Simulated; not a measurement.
# CaB6, a composed functional: a self-consistent calculation at fixed positions

Program: an electronic-structure code (development build), plane waves with its own PAW datasets. The cell is a known structure type with other elements put in, then strained and with its atoms displaced. It was generated, and needn't be a real material.

## Input

Lengths are in Å, energies in eV and positions fractional. Keys for the starting density, mixing and convergence are left out.

```yaml
crystal:
  lattice:
    - [4.141401, 0.006737, 0.006885]
    - [0.006737, 4.093413, -0.023527]
    - [0.006885, -0.023527, 4.041879]
  atoms:
    - { symbol: Ca, position: [0.992098, 0.998998, 0.99108] }
    - { symbol: B, position: [0.187837, 0.504413, 0.506789] }
    - { symbol: B, position: [0.487359, 0.201325, 0.496835] }
    - { symbol: B, position: [0.788076, 0.493312, 0.49318] }
    - { symbol: B, position: [0.482855, 0.798351, 0.482865] }
    - { symbol: B, position: [0.504332, 0.503775, 0.190035] }
    - { symbol: B, position: [0.51383, 0.483473, 0.805753] }
kpoints:
  mp_grid: { grid: [3, 3, 3], shift: [0, 0, 0] }
magnetization:
  spin_polarized: false
scf:
  occupations: { method: fermi_dirac }
hamiltonian:
  pseudopotentials: { kind: paw }
  xc:
    exchange: hjs_pbesol
    correlation: pbesol
    exx: { coeff: 0.202, omega: 0.232 }
basis:
  ecutwfc: 420
```

## Result

The hybrid ran on the mesh above. Its free energy and density were then corrected to a 4×5×5 mesh, by adding the change that a PBEsol run showed between the two meshes.

- Free energy: -2723.5381 eV per cell, -389.0769 eV per atom (its zero depends on the PAW datasets)
- Valence electrons: 28
- k-points at the start of the run: 14
- Spin: not polarised

Electrons near each atom are the smooth valence density's integral over a sphere (radii in Å: Ca 1.40, B 1.15). The spheres may overlap, only waves up to 11 Å⁻¹ are summed, and the values aren't ionic charges.

| Atom | Electrons |
|---|---|
| Ca 1 | 8.36 |
| B 2 | 3.52 |
| B 3 | 3.67 |
| B 4 | 3.69 |
| B 5 | 3.61 |
| B 6 | 3.76 |
| B 7 | 3.70 |

Long-wave Fourier components of the smooth valence density, as its integral over the cell times exp(-iG·r), in electrons:

| h k l | d, Å | Re | Im |
|---|---|---|---|
| 1 0 0 | 4.141 | 0.00 | 0.30 |
| 0 1 0 | 4.093 | 0.00 | -0.15 |
| 0 0 1 | 4.042 | 0.25 | 0.15 |
| 1 1 0 | 2.916 | 6.62 | 0.08 |
| 1 -1 0 | 2.906 | 6.33 | -0.23 |
| 1 0 1 | 2.897 | 6.24 | 1.01 |
| 0 1 -1 | 2.893 | 6.03 | -0.22 |
| 1 0 -1 | 2.888 | 6.23 | 0.03 |
| 0 1 1 | 2.859 | 6.44 | 0.27 |
| 1 -1 1 | 2.372 | 6.58 | 0.54 |
| 1 1 -1 | 2.371 | 6.47 | 0.06 |
| 1 1 1 | 2.358 | 5.92 | 0.61 |
| 1 -1 -1 | 2.348 | 6.13 | -0.02 |
| 2 0 0 | 2.071 | 5.15 | 0.29 |

This state isn't known to be the ground state.
